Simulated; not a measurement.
# Ta4Se8Co4, PBE: a self-consistent calculation at fixed positions

Program: an electronic-structure code (development build), plane waves with its own PAW datasets. The cell is a known structure type with other elements put in, then strained and with its atoms displaced. It was generated, and needn't be a real material.

## Input

Lengths are in Å, energies in eV and positions fractional. Keys for the starting density, mixing and convergence are left out.

```yaml
crystal:
  lattice:
    - [8.06299, 0.248521, -0.244768]
    - [0.190982, 5.988122, -0.091705]
    - [-3.683407, -0.208942, 6.404605]
  atoms:
    - { symbol: Ta, position: [0.485873, 0.483933, 0.187421] }
    - { symbol: Ta, position: [0.521902, 0.983731, 0.311527] }
    - { symbol: Ta, position: [0.514199, 0.519833, 0.800581] }
    - { symbol: Ta, position: [0.496613, 0.008034, 0.695229] }
    - { symbol: Se, position: [0.173177, 0.737452, 0.080844] }
    - { symbol: Se, position: [0.82215, 0.240796, 0.407729] }
    - { symbol: Se, position: [0.813758, 0.24655, 0.902828] }
    - { symbol: Se, position: [0.169256, 0.745587, 0.575457] }
    - { symbol: Se, position: [0.712741, 0.745562, 0.631792] }
    - { symbol: Se, position: [0.264646, 0.256127, 0.858932] }
    - { symbol: Se, position: [0.273659, 0.255966, 0.370299] }
    - { symbol: Se, position: [0.728429, 0.767984, 0.148358] }
    - { symbol: Co, position: [0.405034, 0.649787, 0.457242] }
    - { symbol: Co, position: [0.609367, 0.159313, 0.060755] }
    - { symbol: Co, position: [0.604224, 0.345992, 0.551988] }
    - { symbol: Co, position: [0.406306, 0.841164, 0.95429] }
kpoints:
  mp_grid: { grid: [3, 3, 3], shift: [0.0, 0.0, 0.0] }
magnetization:
  spin_polarized: false
scf:
  occupations: { method: fermi_dirac }
  lower_state_search: "off"
hamiltonian:
  pseudopotentials: { kind: paw }
  xc: pbe
basis:
  ecutwfc: 420
```

## Result

- Free energy: -103992.5155 eV per cell, -6499.5322 eV per atom (its zero depends on the PAW datasets)
- Energy extrapolated to zero smearing: -103992.3412 eV per cell
- Valence electrons: 248
- k-points at the start of the run: 14
- Spin: not polarised

Electrons near each atom are the smooth valence density's integral over a sphere (radii in Å: Ta 1.40, Se 1.40, Co 1.39). The spheres may overlap, only waves up to 11 Å⁻¹ are summed, and the values aren't ionic charges.

| Atom | Electrons |
|---|---|
| Ta 1 | 11.44 |
| Ta 2 | 11.42 |
| Ta 3 | 11.44 |
| Ta 4 | 11.45 |
| Se 5 | 15.03 |
| Se 6 | 15.19 |
| Se 7 | 15.18 |
| Se 8 | 15.05 |
| Se 9 | 15.43 |
| Se 10 | 15.11 |
| Se 11 | 15.16 |
| Se 12 | 15.28 |
| Co 13 | 17.63 |
| Co 14 | 17.47 |
| Co 15 | 17.53 |
| Co 16 | 17.40 |

Long-wave Fourier components of the smooth valence density, as its integral over the cell times exp(-iG·r), in electrons:

| h k l | d, Å | Re | Im |
|---|---|---|---|
| 1 0 0 | 6.864 | -78.7 | 3.86 |
| 1 0 -1 | 6.701 | -0.08 | 0.53 |
| 0 0 1 | 6.288 | -3.00 | -0.42 |
| 0 1 0 | 5.978 | -1.34 | 0.43 |
| 1 1 -1 | 4.620 | -24.4 | 0.87 |
| 1 1 0 | 4.597 | 24.8 | 4.13 |
| 1 -1 0 | 4.423 | -23.0 | 7.43 |
| 0 1 -1 | 4.396 | 17.9 | 2.26 |
| 1 -1 -1 | 4.317 | -23.0 | 0.41 |
| 0 1 1 | 4.272 | 18.7 | -2.75 |
| 2 0 -1 | 4.026 | -2.95 | -0.12 |
| 1 0 1 | 3.759 | 2.50 | -1.02 |
| 1 0 -2 | 3.679 | -27.0 | -9.54 |
| 2 1 -1 | 3.442 | 10.9 | -0.84 |

This state isn't known to be the ground state.
